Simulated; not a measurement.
# VO3Sr, PBE +U: a self-consistent calculation at fixed positions

Program: an electronic-structure code (development build), plane waves with its own PAW datasets. The cell is a known structure type with other elements put in, at an estimated volume. It was generated, and needn't be a real material.

## Input

Lengths are in Å, energies in eV and positions fractional. Keys for the starting density, mixing and convergence are left out.

```yaml
crystal:
  lattice:
    - [3.91541152, 0.0, 0.0]
    - [0.0, 3.91541152, 0.0]
    - [0.0, 0.0, 3.91541152]
  atoms:
    - { symbol: V, position: [0.0, 0.0, 0.0], spin: 2.0 }
    - { symbol: O, position: [0.5, 0.0, 0.0] }
    - { symbol: O, position: [0.0, 0.5, 0.0] }
    - { symbol: O, position: [0.0, 0.0, 0.5] }
    - { symbol: Sr, position: [0.5, 0.5, 0.5] }
kpoints:
  mp_grid: { grid: [5, 5, 5], shift: [0.5, 0.5, 0.5] }
magnetization:
  spin_polarized: true
scf:
  occupations: { method: fermi_dirac, width: 0.0153 }
hamiltonian:
  pseudopotentials: { kind: paw }
  xc: pbe
  hubbard:
    sites: [{ species: V, l: d, u_eff: 4.35 }]
    projectors: all-electron-ortho-atomic
basis:
  ecutwfc: 420
```

## Result

- Free energy: -8161.0700 eV per cell, -1632.2140 eV per atom (its zero depends on the PAW datasets)
- Energy extrapolated to zero smearing: -8161.0700 eV per cell
- Valence electrons: 41
- k-points at the start of the run: 63 (the crystal's symmetry wasn't imposed)
- Spin: collinear
- Total spin moment of the cell: about 1.0 μB

Electrons near each atom are the smooth valence density's integral over a sphere (radii in Å: V 1.40, O 0.95, Sr 1.40). The spheres may overlap, only waves up to 11 Å⁻¹ are summed, and the values aren't ionic charges. The spin moments are the program's own, from other spheres that don't overlap.

| Atom | Electrons | Spin moment, μB |
|---|---|---|
| V 1 | 13.04 | 0.86 |
| O 2 | 5.72 | -0.03 |
| O 3 | 5.72 | -0.03 |
| O 4 | 5.72 | -0.03 |
| Sr 5 | 8.05 | 0.00 |

Eigenvalues of the Hubbard occupation matrices (spin up; spin down):

- V 1 3d: 0.23 0.23 0.33 0.33 0.98; 0.12 0.17 0.17 0.29 0.29

Long-wave Fourier components of the smooth valence density, as its integral over the cell times exp(-iG·r), in electrons:

| h k l | d, Å | Re | Im |
|---|---|---|---|
| 0 0 1 | 3.915 | 8.60 | 0.00 |
| 0 1 0 | 3.915 | 8.60 | 0.00 |
| 1 0 0 | 3.915 | 8.60 | 0.00 |
| 0 1 1 | 2.769 | 7.60 | 0.00 |
| 0 1 -1 | 2.769 | 7.49 | 0.00 |
| 1 0 1 | 2.769 | 7.49 | 0.00 |
| 1 0 -1 | 2.769 | 7.60 | 0.00 |
| 1 1 0 | 2.769 | 7.60 | 0.00 |
| 1 -1 0 | 2.769 | 7.49 | 0.00 |
| 1 1 1 | 2.261 | -7.22 | 0.00 |
| 1 1 -1 | 2.261 | -7.22 | 0.00 |
| 1 -1 1 | 2.261 | -7.31 | 0.00 |
| 1 -1 -1 | 2.261 | -7.22 | 0.00 |
| 0 0 2 | 1.958 | 16.5 | 0.00 |

This state isn't known to be the ground state.
